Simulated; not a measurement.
# Be5Au, a composed functional: a self-consistent calculation at fixed positions

Program: an electronic-structure code (development build), plane waves with its own PAW datasets. The cell is disordered. It was generated, and needn't be a real material.

## Input

Lengths are in Å, energies in eV and positions fractional. Keys for the starting density, mixing and convergence are left out.

```yaml
crystal:
  lattice:
    - [4.014665, -0.167785, -0.274903]
    - [-0.131781, 3.973732, 0.387149]
    - [0.311964, 0.478034, 3.892297]
  atoms:
    - { symbol: Be, position: [0.827741, 0.220085, 0.907093] }
    - { symbol: Be, position: [0.425917, 0.550508, 0.964542] }
    - { symbol: Be, position: [0.540153, 0.760051, 0.37792] }
    - { symbol: Be, position: [0.973993, 0.553738, 0.271303] }
    - { symbol: Au, position: [0.330823, 0.186926, 0.592755] }
    - { symbol: Be, position: [0.896389, 0.757668, 0.751864] }
kpoints:
  mp_grid: { grid: [5, 5, 5], shift: [0.5, 0.5, 0.5] }
magnetization:
  spin_polarized: false
scf:
  occupations: { method: fermi_dirac, width: 0.0109 }
  lower_state_search: "off"
hamiltonian:
  pseudopotentials: { kind: paw }
  xc: { exchange: r2scan, correlation: pbe }
basis:
  ecutwfc: 500
```

## Result

- Free energy: -13626.1458 eV per cell, -2271.0243 eV per atom (its zero depends on the PAW datasets)
- Energy extrapolated to zero smearing: -13626.1457 eV per cell
- Valence electrons: 29
- k-points at the start of the run: 63
- Spin: not polarised

Electrons near each atom are the smooth valence density's integral over a sphere (radii in Å: Be 1.31, Au 1.40). The spheres may overlap, only waves up to 11 Å⁻¹ are summed, and the values aren't ionic charges.

| Atom | Electrons |
|---|---|
| Be 1 | 2.13 |
| Be 2 | 2.32 |
| Be 3 | 2.39 |
| Be 4 | 2.23 |
| Au 5 | 18.21 |
| Be 6 | 2.42 |

Long-wave Fourier components of the smooth valence density, as its integral over the cell times exp(-iG·r), in electrons:

| h k l | d, Å | Re | Im |
|---|---|---|---|
| 1 0 0 | 4.013 | -6.54 | -11.0 |
| 0 1 0 | 3.888 | 3.79 | -11.2 |
| 0 0 1 | 3.841 | -10.7 | 7.78 |
| 0 1 1 | 3.085 | 2.06 | 11.5 |
| 1 -1 0 | 2.918 | 7.13 | -8.45 |
| 1 0 1 | 2.810 | 9.44 | 5.37 |
| 1 0 -1 | 2.742 | -0.40 | 10.4 |
| 1 1 0 | 2.682 | -10.5 | 1.10 |
| 1 -1 -1 | 2.504 | -9.44 | 2.84 |
| 0 1 -1 | 2.479 | -8.43 | 4.68 |
| 1 1 1 | 2.392 | 7.30 | -5.44 |
| 1 -1 1 | 2.178 | -0.64 | 8.11 |
| 1 1 -1 | 2.046 | 6.58 | 3.23 |
| 2 0 0 | 2.007 | -3.71 | 6.03 |

This state isn't known to be the ground state.
